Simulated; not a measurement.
# OSeC2SiF3H3, r2SCAN: a self-consistent calculation at fixed positions

Program: an electronic-structure code (development build), plane waves with its own PAW datasets. The system is an isolated atom, molecule or cluster in a periodic box.

## Input

Lengths are in Å, energies in eV and positions fractional. Keys for the starting density, mixing and convergence are left out.

```yaml
crystal:
  lattice:
    - [12.932937, 0.0, 0.0]
    - [0.0, 14.109656, 0.0]
    - [0.0, 0.0, 14.753261]
  atoms:
    - { symbol: O, position: [0.488367609, 0.632925049, 0.532399603] }
    - { symbol: Se, position: [0.550240759, 0.634744462, 0.412799159] }
    - { symbol: C, position: [0.515234394, 0.550729863, 0.579802297] }
    - { symbol: Si, position: [0.513352764, 0.448533205, 0.51449518] }
    - { symbol: C, position: [0.531860886, 0.485045497, 0.401260811] }
    - { symbol: F, position: [0.601511248, 0.559018724, 0.618809884] }
    - { symbol: F, position: [0.446548823, 0.547052129, 0.650678597] }
    - { symbol: F, position: [0.60050854, 0.365255538, 0.545541232] }
    - { symbol: H, position: [0.398488752, 0.400506487, 0.518088033] }
    - { symbol: H, position: [0.463011736, 0.471287519, 0.349321403] }
    - { symbol: H, position: [0.596424943, 0.462199523, 0.369765878] }
kpoints:
  mp_grid: { grid: [1, 1, 1], shift: [0.0, 0.0, 0.0] }
magnetization:
  spin_polarized: false
scf:
  occupations: { method: fermi_dirac, width: 0.0992 }
  lower_state_search: "off"
hamiltonian:
  pseudopotentials: { kind: paw }
  xc: r2scan
basis:
  ecutwfc: 500
```

## Result

- Free energy: -9662.4504 eV per cell, -878.4046 eV per atom (its zero depends on the PAW datasets)
- Energy extrapolated to zero smearing: -9662.4504 eV per cell
- Valence electrons: 58
- k-points at the start of the run: 1
- Spin: not polarised

Electrons near each atom are the smooth valence density's integral over a sphere (radii in Å: O 0.95, Se 1.40, C 1.06, Si 1.40, F 0.96, H 0.66). The spheres may overlap, only waves up to 11 Å⁻¹ are summed, and the values aren't ionic charges.

| Atom | Electrons |
|---|---|
| O 1 | 5.81 |
| Se 2 | 14.99 |
| C 3 | 5.89 |
| Si 4 | 5.10 |
| C 5 | 4.34 |
| F 6 | 6.99 |
| F 7 | 6.86 |
| F 8 | 6.76 |
| H 9 | 0.66 |
| H 10 | 0.75 |
| H 11 | 0.98 |

Long-wave Fourier components of the smooth valence density, as its integral over the cell times exp(-iG·r), in electrons:

| h k l | d, Å | Re | Im |
|---|---|---|---|
| 0 0 1 | 14.753 | -47.5 | 4.08 |
| 0 1 0 | 14.110 | -45.7 | 14.2 |
| 1 0 0 | 12.933 | -52.1 | 11.5 |
| 0 1 1 | 10.197 | 39.2 | -16.0 |
| 0 1 -1 | 10.197 | 34.5 | -5.90 |
| 1 0 1 | 9.725 | 43.7 | -13.0 |
| 1 0 -1 | 9.725 | 41.8 | -7.07 |
| 1 1 0 | 9.534 | 40.0 | -22.1 |
| 1 -1 0 | 9.534 | 42.2 | 5.51 |
| 1 1 1 | 8.007 | -35.2 | 24.2 |
| 1 1 -1 | 8.007 | -29.8 | 12.1 |
| 1 -1 1 | 8.007 | -32.2 | -1.68 |
| 1 -1 -1 | 8.007 | -35.3 | -5.50 |
| 0 0 2 | 7.377 | 22.9 | -4.47 |

This state isn't known to be the ground state.
